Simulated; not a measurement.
# Zn2Si2O8Bi4, a composed functional: a self-consistent calculation at fixed positions

Program: an electronic-structure code (development build), plane waves with its own PAW datasets. The cell is a known structure type with other elements put in, then strained and with its atoms displaced. It was generated, and needn't be a real material.

## Input

Lengths are in Å, energies in eV and positions fractional. Keys for the starting density, mixing and convergence are left out.

```yaml
crystal:
  lattice:
    - [7.61649, -0.047702, -0.038117]
    - [-0.037602, 6.034032, -0.090808]
    - [0.015627, -0.08982, 5.913215]
  atoms:
    - { symbol: Zn, position: [0.991277, 0.191901, 0.024995] }
    - { symbol: Zn, position: [0.473501, 0.825052, 0.497232] }
    - { symbol: Si, position: [0.242214, 0.684927, 0.043065] }
    - { symbol: Si, position: [0.739562, 0.255844, 0.525779] }
    - { symbol: O, position: [0.739664, 0.584724, 0.442563] }
    - { symbol: O, position: [0.201256, 0.412291, 0.944638] }
    - { symbol: Bi, position: [0.465112, 0.215144, 0.975031] }
    - { symbol: Bi, position: [0.000991, 0.77579, 0.466107] }
    - { symbol: O, position: [0.299867, 0.675605, 0.280163] }
    - { symbol: O, position: [0.795768, 0.280252, 0.777215] }
    - { symbol: Bi, position: [0.798511, 0.699809, 0.032439] }
    - { symbol: Bi, position: [0.263555, 0.317351, 0.490873] }
    - { symbol: O, position: [0.940952, 0.210828, 0.345663] }
    - { symbol: O, position: [0.435735, 0.783239, 0.867207] }
    - { symbol: O, position: [0.56443, 0.154156, 0.4549] }
    - { symbol: O, position: [0.080341, 0.840415, 0.934806] }
kpoints:
  mp_grid: { grid: [3, 3, 3], shift: [0.5, 0.5, 0.0] }
magnetization:
  spin_polarized: false
scf:
  occupations: { method: fermi_dirac, width: 0.1217 }
  lower_state_search: "off"
hamiltonian:
  pseudopotentials: { kind: paw }
  xc:
    exchange: { pbe: { weight: 1.0, kappa: 1.228, mu: 0.1816 } }
    correlation: pbe
basis:
  ecutwfc: 420
```

## Result

- Free energy: -61742.5474 eV per cell, -3858.9092 eV per atom (its zero depends on the PAW datasets)
- Energy extrapolated to zero smearing: -61742.4088 eV per cell
- Valence electrons: 140
- k-points at the start of the run: 14
- Spin: not polarised

Electrons near each atom are the smooth valence density's integral over a sphere (radii in Å: Zn 1.40, Si 1.40, O 0.95, Bi 1.40). The spheres may overlap, only waves up to 11 Å⁻¹ are summed, and the values aren't ionic charges.

| Atom | Electrons |
|---|---|
| Zn 1 | 11.22 |
| Zn 2 | 11.01 |
| Si 3 | 6.54 |
| Si 4 | 6.36 |
| O 5 | 5.55 |
| O 6 | 5.71 |
| Bi 7 | 12.61 |
| Bi 8 | 12.71 |
| O 9 | 5.93 |
| O 10 | 5.80 |
| Bi 11 | 12.68 |
| Bi 12 | 12.63 |
| O 13 | 5.62 |
| O 14 | 5.55 |
| O 15 | 5.87 |
| O 16 | 5.71 |

Long-wave Fourier components of the smooth valence density, as its integral over the cell times exp(-iG·r), in electrons:

| h k l | d, Å | Re | Im |
|---|---|---|---|
| 1 0 0 | 7.616 | 4.34 | -5.13 |
| 0 1 0 | 6.032 | -1.28 | -0.51 |
| 0 0 1 | 5.911 | 0.02 | -5.82 |
| 1 -1 0 | 4.757 | 1.33 | -0.28 |
| 1 1 0 | 4.700 | -7.05 | 3.80 |
| 1 0 -1 | 4.676 | 8.60 | 9.14 |
| 1 0 1 | 4.664 | 7.42 | -4.75 |
| 0 1 -1 | 4.287 | -5.25 | -9.07 |
| 0 1 1 | 4.159 | 5.35 | -5.34 |
| 2 0 0 | 3.808 | 11.7 | 16.2 |
| 1 -1 1 | 3.747 | 9.05 | -6.05 |
| 1 1 -1 | 3.725 | 1.36 | -1.39 |
| 1 -1 -1 | 3.667 | 4.27 | 4.01 |
| 1 1 1 | 3.634 | 2.84 | -0.81 |

This state isn't known to be the ground state.
